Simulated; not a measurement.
# Cd2Hg2O4, r2SCAN: a self-consistent calculation at fixed positions

Program: an electronic-structure code (development build), plane waves with its own PAW datasets. The cell is strained, with displaced atoms. It was generated, and needn't be a real material.

## Input

Lengths are in Å, energies in eV and positions fractional. Keys for the starting density, mixing and convergence are left out.

```yaml
crystal:
  lattice:
    - [3.044304, 5.315809, -0.054197]
    - [3.017499, -1.75658, -0.008925]
    - [-2.859091, -1.740591, -5.961425]
  atoms:
    - { symbol: Cd, position: [0.052366, 0.031334, 0.036442] }
    - { symbol: Cd, position: [0.483218, 0.615308, 0.979331] }
    - { symbol: Hg, position: [0.492141, 0.991506, 0.502729] }
    - { symbol: Hg, position: [0.988105, 0.435213, 0.504666] }
    - { symbol: O, position: [0.270892, 0.547835, 0.239449] }
    - { symbol: O, position: [0.784286, 0.081662, 0.22584] }
    - { symbol: O, position: [0.200949, 0.955053, 0.788645] }
    - { symbol: O, position: [0.70952, 0.430165, 0.833965] }
kpoints:
  mp_grid: { grid: [3, 5, 3], shift: [0.5, 0.5, 0.0] }
magnetization:
  spin_polarized: false
scf:
  occupations: { method: fermi_dirac, width: 0.1343 }
  lower_state_search: "off"
hamiltonian:
  pseudopotentials: { kind: paw }
  xc: r2scan
basis:
  ecutwfc: 500
```

## Result

- Free energy: -46460.8547 eV per cell, -5807.6068 eV per atom (its zero depends on the PAW datasets)
- Energy extrapolated to zero smearing: -46460.8509 eV per cell
- Valence electrons: 104
- k-points at the start of the run: 23
- Spin: not polarised

Electrons near each atom are the smooth valence density's integral over a sphere (radii in Å: Cd 1.40, Hg 1.40, O 0.95). The spheres may overlap, only waves up to 11 Å⁻¹ are summed, and the values aren't ionic charges.

| Atom | Electrons |
|---|---|
| Cd 1 | 18.69 |
| Cd 2 | 18.74 |
| Hg 3 | 18.55 |
| Hg 4 | 18.73 |
| O 5 | 5.64 |
| O 6 | 5.65 |
| O 7 | 5.57 |
| O 8 | 5.55 |

Long-wave Fourier components of the smooth valence density, as its integral over the cell times exp(-iG·r), in electrons:

| h k l | d, Å | Re | Im |
|---|---|---|---|
| 0 0 1 | 5.991 | 5.48 | -1.76 |
| 1 0 0 | 5.518 | -0.10 | -6.94 |
| 1 0 -1 | 5.390 | -0.57 | 0.01 |
| 1 0 1 | 3.391 | -1.62 | -9.58 |
| 0 1 0 | 3.373 | 4.30 | 0.43 |
| 0 1 -1 | 3.329 | 3.36 | 13.8 |
| 1 0 -2 | 3.302 | 0.07 | 7.22 |
| 2 0 -1 | 3.062 | -10.4 | -11.1 |
| 1 -1 0 | 3.043 | -4.70 | 12.2 |
| 1 1 -1 | 3.022 | 34.7 | -7.46 |
| 0 0 2 | 2.996 | 34.9 | 0.41 |
| 2 0 0 | 2.759 | 30.4 | -3.86 |
| 1 1 0 | 2.737 | 9.12 | -19.9 |
| 1 -1 -1 | 2.720 | 28.2 | 2.50 |

This state isn't known to be the ground state.
